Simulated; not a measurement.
# H8Hf4, r2SCAN: a self-consistent calculation at fixed positions

Program: an electronic-structure code (development build), plane waves with its own PAW datasets. The cell is strained, with displaced atoms. It was generated, and needn't be a real material.

## Input

Lengths are in Å, energies in eV and positions fractional. Keys for the starting density, mixing and convergence are left out.

```yaml
crystal:
  lattice:
    - [-3.473287, -0.014253, 4.32468]
    - [3.507415, 0.0237, 4.351898]
    - [0.018977, 3.477047, 0.003767]
  atoms:
    - { symbol: H, position: [0.098738, 0.12672, 0.555892] }
    - { symbol: H, position: [0.132965, 0.562866, 0.011403] }
    - { symbol: H, position: [0.660635, 0.083392, 0.02939] }
    - { symbol: H, position: [0.617865, 0.622767, 0.520994] }
    - { symbol: H, position: [0.363251, 0.368004, 0.485335] }
    - { symbol: H, position: [0.368271, 0.868732, 0.012327] }
    - { symbol: H, position: [0.896614, 0.390225, 0.060484] }
    - { symbol: H, position: [0.83976, 0.859059, 0.508145] }
    - { symbol: Hf, position: [0.037468, 0.990559, 0.044785] }
    - { symbol: Hf, position: [0.017328, 0.520338, 0.466153] }
    - { symbol: Hf, position: [0.484206, 0.983055, 0.534318] }
    - { symbol: Hf, position: [0.496635, 0.489489, 0.034551] }
kpoints:
  mp_grid: { grid: [4, 4, 5], shift: [0.5, 0.5, 0.0] }
magnetization:
  spin_polarized: false
scf:
  occupations: { method: fermi_dirac }
  lower_state_search: "off"
hamiltonian:
  pseudopotentials: { kind: paw }
  xc: r2scan
basis:
  ecutwfc: 500
```

## Result

- Free energy: -63064.4273 eV per cell, -5255.3689 eV per atom (its zero depends on the PAW datasets)
- Energy extrapolated to zero smearing: -63064.3893 eV per cell
- Valence electrons: 112
- k-points at the start of the run: 40
- Spin: not polarised

Electrons near each atom are the smooth valence density's integral over a sphere (radii in Å: H 0.66, Hf 1.40). The spheres may overlap, only waves up to 11 Å⁻¹ are summed, and the values aren't ionic charges.

| Atom | Electrons |
|---|---|
| H 1 | 0.76 |
| H 2 | 0.81 |
| H 3 | 0.71 |
| H 4 | 0.74 |
| H 5 | 0.77 |
| H 6 | 0.81 |
| H 7 | 0.76 |
| H 8 | 0.74 |
| Hf 9 | 24.17 |
| Hf 10 | 24.33 |
| Hf 11 | 24.16 |
| Hf 12 | 24.09 |

Long-wave Fourier components of the smooth valence density, as its integral over the cell times exp(-iG·r), in electrons:

| h k l | d, Å | Re | Im |
|---|---|---|---|
| 0 1 0 | 5.460 | -0.12 | 5.17 |
| 1 0 0 | 5.418 | -0.43 | -10.3 |
| 1 1 0 | 4.338 | -0.02 | -1.28 |
| 1 -1 0 | 3.490 | -0.76 | -5.66 |
| 0 0 1 | 3.477 | -0.38 | -9.64 |
| 0 1 1 | 2.946 | -0.31 | 2.42 |
| 1 0 -1 | 2.936 | 0.57 | 7.26 |
| 0 1 -1 | 2.920 | -0.26 | -10.6 |
| 1 0 1 | 2.917 | -1.57 | -9.07 |
| 0 2 0 | 2.730 | 64.5 | 3.64 |
| 1 1 1 | 2.716 | 62.9 | -9.67 |
| 1 1 -1 | 2.710 | 60.2 | 6.01 |
| 2 0 0 | 2.709 | 61.7 | -6.91 |
| 1 2 0 | 2.679 | 0.27 | -15.1 |

This state isn't known to be the ground state.
